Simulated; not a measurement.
# Tm4H2Pd4, r2SCAN: a self-consistent calculation at fixed positions

Program: an electronic-structure code (development build), plane waves with its own PAW datasets. The cell is a known structure type with other elements put in, at an estimated volume. It was generated, and needn't be a real material.

## Input

Lengths are in Å, energies in eV and positions fractional. Keys for the starting density, mixing and convergence are left out.

```yaml
crystal:
  lattice:
    - [7.160091, 0.0, 0.0]
    - [0.0, 7.160091, 0.0]
    - [0.0, 0.0, 3.337366]
  atoms:
    - { symbol: Tm, position: [0.1716, 0.6716, 0.5] }
    - { symbol: Tm, position: [0.3284, 0.1716, 0.5] }
    - { symbol: Tm, position: [0.8284, 0.3284, 0.5] }
    - { symbol: Tm, position: [0.6716, 0.8284, 0.5] }
    - { symbol: H, position: [0.0, 0.0, 0.0] }
    - { symbol: H, position: [0.5, 0.5, 0.0] }
    - { symbol: Pd, position: [0.3706, 0.8706, 0.0] }
    - { symbol: Pd, position: [0.1294, 0.3706, 0.0] }
    - { symbol: Pd, position: [0.6294, 0.1294, 0.0] }
    - { symbol: Pd, position: [0.8706, 0.6294, 0.0] }
kpoints:
  mp_grid: { grid: [3, 3, 5], shift: [0.5, 0.5, 0.0] }
magnetization:
  spin_polarized: false
scf:
  occupations: { method: methfessel_paxton, width: 0.2008 }
hamiltonian:
  pseudopotentials: { kind: paw }
  xc: r2scan
basis:
  ecutwfc: 500
```

## Result

- Free energy: -79663.3517 eV per cell, -7966.3352 eV per atom (its zero depends on the PAW datasets)
- Energy extrapolated to zero smearing: -79663.2945 eV per cell
- Valence electrons: 166
- k-points at the start of the run: 9
- Spin: not polarised

Electrons near each atom are the smooth valence density's integral over a sphere (radii in Å: Tm 1.40, H 0.66, Pd 1.40). The spheres may overlap, only waves up to 11 Å⁻¹ are summed, and the values aren't ionic charges.

| Atom | Electrons |
|---|---|
| Tm 1 | 21.19 |
| Tm 2 | 21.19 |
| Tm 3 | 21.19 |
| Tm 4 | 21.19 |
| H 5 | 0.50 |
| H 6 | 0.50 |
| Pd 7 | 17.70 |
| Pd 8 | 17.70 |
| Pd 9 | 17.70 |
| Pd 10 | 17.70 |

Long-wave Fourier components of the smooth valence density, as its integral over the cell times exp(-iG·r), in electrons:

| h k l | d, Å | Re | Im |
|---|---|---|---|
| 1 1 0 | 5.063 | -44.9 | 0.00 |
| 1 -1 0 | 5.063 | -44.9 | 0.00 |
| 0 2 0 | 3.580 | -39.6 | 0.00 |
| 2 0 0 | 3.580 | -39.6 | 0.00 |
| 0 0 1 | 3.337 | -14.5 | 0.00 |
| 1 2 0 | 3.202 | -12.4 | 0.00 |
| 1 -2 0 | 3.202 | 12.4 | 0.00 |
| 2 1 0 | 3.202 | 12.4 | 0.00 |
| 2 -1 0 | 3.202 | -12.4 | 0.00 |
| 1 1 1 | 2.787 | -5.77 | 0.00 |
| 1 1 -1 | 2.787 | -5.77 | 0.00 |
| 1 -1 1 | 2.787 | -5.77 | 0.00 |
| 1 -1 -1 | 2.787 | -5.77 | 0.00 |
| 2 2 0 | 2.531 | 18.8 | 0.00 |

This state isn't known to be the ground state.
